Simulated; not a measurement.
# Li2Cl8Dy2, PBE +U: a self-consistent calculation at fixed positions

Program: an electronic-structure code (development build), plane waves with its own PAW datasets. The cell is a known structure type with other elements put in, at an estimated volume. It was generated, and needn't be a real material.

## Input

Lengths are in Å, energies in eV and positions fractional. Keys for the starting density, mixing and convergence are left out.

```yaml
crystal:
  lattice:
    - [0.0, 6.505523, 0.0]
    - [6.505523, 0.0, 0.0]
    - [3.252761, 3.252761, -6.624802]
  atoms:
    - { symbol: Li, position: [0.375, 0.125, 0.75] }
    - { symbol: Li, position: [0.625, 0.875, 0.25] }
    - { symbol: Cl, position: [0.8758, 0.6733, 0.0894] }
    - { symbol: Cl, position: [0.1733, 0.0348, 0.5894] }
    - { symbol: Cl, position: [0.5348, 0.2373, 0.0894] }
    - { symbol: Cl, position: [0.7373, 0.3758, 0.5894] }
    - { symbol: Cl, position: [0.1242, 0.3267, 0.9106] }
    - { symbol: Cl, position: [0.8267, 0.9652, 0.4106] }
    - { symbol: Cl, position: [0.4652, 0.7627, 0.9106] }
    - { symbol: Cl, position: [0.2627, 0.6242, 0.4106] }
    - { symbol: Dy, position: [0.875, 0.625, 0.75], spin: 5.0 }
    - { symbol: Dy, position: [0.125, 0.375, 0.25], spin: 5.0 }
kpoints:
  mp_grid: { grid: [3, 3, 3], shift: [0.0, 0.0, 0.0] }
magnetization:
  spin_polarized: true
scf:
  occupations: { method: fermi_dirac, width: 0.0459 }
hamiltonian:
  pseudopotentials: { kind: paw }
  xc: pbe
  hubbard:
    sites: [{ species: Dy, l: f, u_eff: 6.59 }]
    projectors: all-electron-ortho-atomic
basis:
  ecutwfc: 420
```

## Result

- Free energy: -30279.6460 eV per cell, -2523.3038 eV per atom (its zero depends on the PAW datasets)
- Energy extrapolated to zero smearing: -30279.6460 eV per cell
- Valence electrons: 102
- k-points at the start of the run: 14
- Spin: collinear
- Total spin moment of the cell: about 10.0 μB

Electrons near each atom are the smooth valence density's integral over a sphere (radii in Å: Li 1.40, Cl 1.28, Dy 1.40). The spheres may overlap, only waves up to 11 Å⁻¹ are summed, and the values aren't ionic charges. The spin moments are the program's own, from other spheres that don't overlap.

| Atom | Electrons | Spin moment, μB |
|---|---|---|
| Li 1 | 2.77 | 0.00 |
| Li 2 | 2.77 | 0.00 |
| Cl 3 | 6.25 | -0.01 |
| Cl 4 | 6.25 | -0.01 |
| Cl 5 | 6.25 | -0.01 |
| Cl 6 | 6.25 | -0.01 |
| Cl 7 | 6.25 | -0.01 |
| Cl 8 | 6.25 | -0.01 |
| Cl 9 | 6.25 | -0.01 |
| Cl 10 | 6.25 | -0.01 |
| Dy 11 | 17.48 | 5.00 |
| Dy 12 | 17.48 | 5.00 |

Long-wave Fourier components of the smooth valence density, as its integral over the cell times exp(-iG·r), in electrons:

| h k l | d, Å | Re | Im |
|---|---|---|---|
| 0 1 0 | 5.840 | -21.9 | 0.00 |
| 0 1 1 | 5.840 | -21.9 | 0.00 |
| 1 0 0 | 5.840 | 21.9 | 0.00 |
| 1 0 1 | 5.840 | -21.9 | 0.00 |
| 1 1 2 | 3.779 | 30.6 | 0.00 |
| 1 -1 1 | 3.779 | 30.6 | 0.00 |
| 1 -1 -1 | 3.779 | -30.6 | 0.00 |
| 1 1 0 | 3.779 | -30.6 | 0.00 |
| 0 1 2 | 3.654 | 8.20 | 0.00 |
| 1 0 2 | 3.654 | -8.19 | 0.00 |
| 0 1 -1 | 3.654 | 8.19 | 0.00 |
| 1 0 -1 | 3.654 | 8.19 | 0.00 |
| 0 0 2 | 3.312 | -16.4 | 0.00 |
| 0 2 1 | 3.253 | 7.03 | 0.00 |

This state isn't known to be the ground state. An open f shell has many self-consistent states, and a run often ends in a higher one.
